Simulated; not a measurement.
# Sr4N2Br2, HSE06: a self-consistent calculation at fixed positions

Program: an electronic-structure code (development build), plane waves with its own PAW datasets. The cell is strained, with displaced atoms. It was generated, and needn't be a real material.

## Input

Lengths are in Å, energies in eV and positions fractional. Keys for the starting density, mixing and convergence are left out.

```yaml
crystal:
  lattice:
    - [6.036683, 3.64927, -0.050489]
    - [-2.014611, 3.653398, 0.078443]
    - [-0.118142, -2.336134, 7.301679]
  atoms:
    - { symbol: Sr, position: [0.108167, 0.373174, 0.665128] }
    - { symbol: Sr, position: [0.658132, 0.840865, 0.69907] }
    - { symbol: Sr, position: [0.39072, 0.20259, 0.320442] }
    - { symbol: Sr, position: [0.890493, 0.715606, 0.334142] }
    - { symbol: "N", position: [0.31026, 0.792214, 0.494921] }
    - { symbol: "N", position: [0.779569, 0.263537, 0.447714] }
    - { symbol: Br, position: [0.003578, 0.979245, 0.00677] }
    - { symbol: Br, position: [0.478795, 0.540916, 0.012609] }
kpoints:
  mp_grid: { grid: [2, 3, 2], shift: [0, 0, 0] }
magnetization:
  spin_polarized: false
scf:
  occupations: { method: fermi_dirac }
hamiltonian:
  pseudopotentials: { kind: paw }
  xc: hse06
basis:
  ecutwfc: 420
```

## Result

The hybrid ran on the mesh above. Its free energy and density were then corrected to a 3×5×3 mesh, by adding the change that a PBE run showed between the two meshes.

- Free energy: -20533.9259 eV per cell, -2566.7407 eV per atom (its zero depends on the PAW datasets)
- Valence electrons: 64
- k-points at the start of the run: 8
- Spin: not polarised

Electrons near each atom are the smooth valence density's integral over a sphere (radii in Å: Sr 1.40, N 1.02, Br 1.40). The spheres may overlap, only waves up to 11 Å⁻¹ are summed, and the values aren't ionic charges.

| Atom | Electrons |
|---|---|
| Sr 1 | 8.04 |
| Sr 2 | 8.01 |
| Sr 3 | 8.08 |
| Sr 4 | 8.15 |
| N 5 | 4.60 |
| N 6 | 4.68 |
| Br 7 | 6.14 |
| Br 8 | 6.13 |

Long-wave Fourier components of the smooth valence density, as the integral over the cell of the density times exp(-iG·r), in electrons:

| h k l | d, Å | Re | Im |
|---|---|---|---|
| 0 0 1 | 7.328 | -12.4 | -2.26 |
| 1 0 0 | 6.942 | 0.96 | 1.01 |
| 1 0 -1 | 5.542 | -0.44 | -2.14 |
| 1 0 1 | 4.653 | -1.55 | 0.48 |
| 0 1 0 | 4.049 | 0.41 | 2.48 |
| 0 1 -1 | 3.967 | 2.76 | 2.46 |
| 0 0 2 | 3.664 | 1.68 | 2.89 |
| 1 1 -1 | 3.587 | 3.33 | 4.73 |
| 1 -1 0 | 3.503 | 5.24 | 2.18 |
| 1 0 -2 | 3.500 | 3.00 | -1.76 |
| 1 1 0 | 3.493 | -5.15 | 2.18 |
| 2 0 0 | 3.471 | 1.50 | 5.62 |
| 2 0 -1 | 3.371 | -6.34 | -1.94 |
| 1 -1 1 | 3.317 | -5.44 | -0.98 |

This state isn't known to be the ground state.
